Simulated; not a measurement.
# Zr2N4C, PBE: a self-consistent calculation at fixed positions

Program: an electronic-structure code (development build), plane waves with its own PAW datasets. The cell is a crystal's, with a point defect. It was generated, and needn't be a real material.

## Input

Lengths are in Å, energies in eV and positions fractional. Keys for the starting density, mixing and convergence are left out.

```yaml
crystal:
  lattice:
    - [4.570579, 2.607738, 0.011867]
    - [-1.535318, 2.628161, 0.00033]
    - [3.062406, -0.004127, 4.990222]
  atoms:
    - { symbol: Zr, position: [0.998963, 0.995688, 8.3e-05] }
    - { symbol: Zr, position: [0.495843, 0.501884, 0.997322] }
    - { symbol: "N", position: [0.039091, 0.613057, 0.245087] }
    - { symbol: "N", position: [0.545976, 0.127332, 0.248749] }
    - { symbol: "N", position: [0.459529, 0.874533, 0.757216] }
    - { symbol: "N", position: [0.958445, 0.38072, 0.75148] }
    - { symbol: C, position: [0.522247, 0.306447, 0.528687] }
kpoints:
  mp_grid: { grid: [4, 6, 4], shift: [0.5, 0.5, 0.5] }
magnetization:
  spin_polarized: false
scf:
  occupations: { method: fermi_dirac, width: 0.0708 }
  lower_state_search: "off"
hamiltonian:
  pseudopotentials: { kind: paw }
  xc: pbe
basis:
  ecutwfc: 420
```

## Result

- Free energy: -10151.2752 eV per cell, -1450.1822 eV per atom (its zero depends on the PAW datasets)
- Energy extrapolated to zero smearing: -10151.2434 eV per cell
- Valence electrons: 48
- k-points at the start of the run: 48
- Spin: not polarised

Electrons near each atom are the smooth valence density's integral over a sphere (radii in Å: Zr 1.40, N 1.02, C 1.06). The spheres may overlap, only waves up to 11 Å⁻¹ are summed, and the values aren't ionic charges.

| Atom | Electrons |
|---|---|
| Zr 1 | 10.79 |
| Zr 2 | 10.71 |
| N 3 | 4.79 |
| N 4 | 5.06 |
| N 5 | 4.91 |
| N 6 | 4.77 |
| C 7 | 3.46 |

Long-wave Fourier components of the smooth valence density, as its integral over the cell times exp(-iG·r), in electrons:

| h k l | d, Å | Re | Im |
|---|---|---|---|
| 0 0 1 | 4.984 | 15.2 | 0.66 |
| 1 0 1 | 4.662 | 2.83 | -1.35 |
| 1 0 0 | 4.645 | -2.56 | 0.47 |
| 0 1 0 | 2.911 | -1.05 | -1.79 |
| 0 1 -1 | 2.911 | 0.55 | 2.32 |
| 1 0 2 | 2.815 | -1.62 | 0.07 |
| 1 0 -1 | 2.804 | 1.87 | 0.02 |
| 1 -1 1 | 2.646 | 4.05 | 2.04 |
| 2 0 1 | 2.631 | 2.70 | 1.24 |
| 1 1 0 | 2.623 | 4.56 | 1.77 |
| 0 0 2 | 2.492 | -0.41 | -0.34 |
| 1 -1 2 | 2.339 | 17.1 | -1.39 |
| 1 -1 0 | 2.335 | -0.49 | -1.27 |
| 2 0 2 | 2.331 | 0.25 | -0.26 |

This state isn't known to be the ground state.
